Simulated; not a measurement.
# RuCl2, PBE0: a self-consistent calculation at fixed positions

Program: an electronic-structure code (development build), plane waves with its own PAW datasets. The cell is a known structure type with other elements put in, then strained and with its atoms displaced. It was generated, and needn't be a real material.

## Input

Lengths are in Å, energies in eV and positions fractional. Keys for the starting density, mixing and convergence are left out.

```yaml
crystal:
  lattice:
    - [3.527631, 0.013311, 0.001364]
    - [-1.752287, 2.958199, 0.106919]
    - [-1.757751, 1.183971, 5.819233]
  atoms:
    - { symbol: Ru, position: [0.002101, 0.983124, 0.999299], spin: 2.0 }
    - { symbol: Cl, position: [0.609782, 0.425341, 0.769834] }
    - { symbol: Cl, position: [0.401294, 0.566112, 0.238054] }
kpoints:
  mp_grid: { grid: [4, 4, 2], shift: [0, 0, 0] }
magnetization:
  spin_polarized: true
scf:
  occupations: { method: fermi_dirac, width: 0.056 }
hamiltonian:
  pseudopotentials: { kind: paw }
  xc: pbe0
basis:
  ecutwfc: 420
```

## Result

The hybrid ran on the mesh above. Its free energy and density were then corrected to a 6×6×3 mesh, by adding the change that a PBE run showed between the two meshes.

- Free energy: -8042.1409 eV per cell, -2680.7136 eV per atom (its zero depends on the PAW datasets)
- Valence electrons: 30
- k-points at the start of the run: 20
- Spin: collinear, with every site's spin moment under 0.01 μB

Electrons near each atom are the smooth valence density's integral over a sphere (radii in Å: Ru 1.40, Cl 1.28). The spheres may overlap, only waves up to 11 Å⁻¹ are summed, and the values aren't ionic charges.

| Atom | Electrons |
|---|---|
| Ru 1 | 15.15 |
| Cl 2 | 6.35 |
| Cl 3 | 6.33 |

Long-wave Fourier components of the smooth valence density, as its integral over the cell times exp(-iG·r), in electrons:

| h k l | d, Å | Re | Im |
|---|---|---|---|
| 0 0 1 | 5.773 | 14.9 | 0.02 |
| 1 0 0 | 3.014 | 4.16 | 0.07 |
| 1 -1 -1 | 2.993 | 3.75 | -0.98 |
| 0 0 2 | 2.886 | 2.96 | 0.41 |
| 0 1 0 | 2.883 | 3.33 | 0.83 |
| 0 1 1 | 2.863 | 11.4 | 1.03 |
| 1 0 -1 | 2.836 | 12.5 | -0.20 |
| 1 -1 0 | 2.820 | 11.9 | -1.26 |
| 1 0 1 | 2.533 | 4.53 | 0.15 |
| 1 -1 -2 | 2.520 | 4.77 | -1.01 |
| 0 1 -1 | 2.366 | 5.08 | 0.65 |
| 0 1 2 | 2.333 | 11.4 | 0.76 |
| 1 0 -2 | 2.244 | 10.4 | -0.10 |
| 1 -1 1 | 2.237 | 10.4 | -1.10 |

This state isn't known to be the ground state.
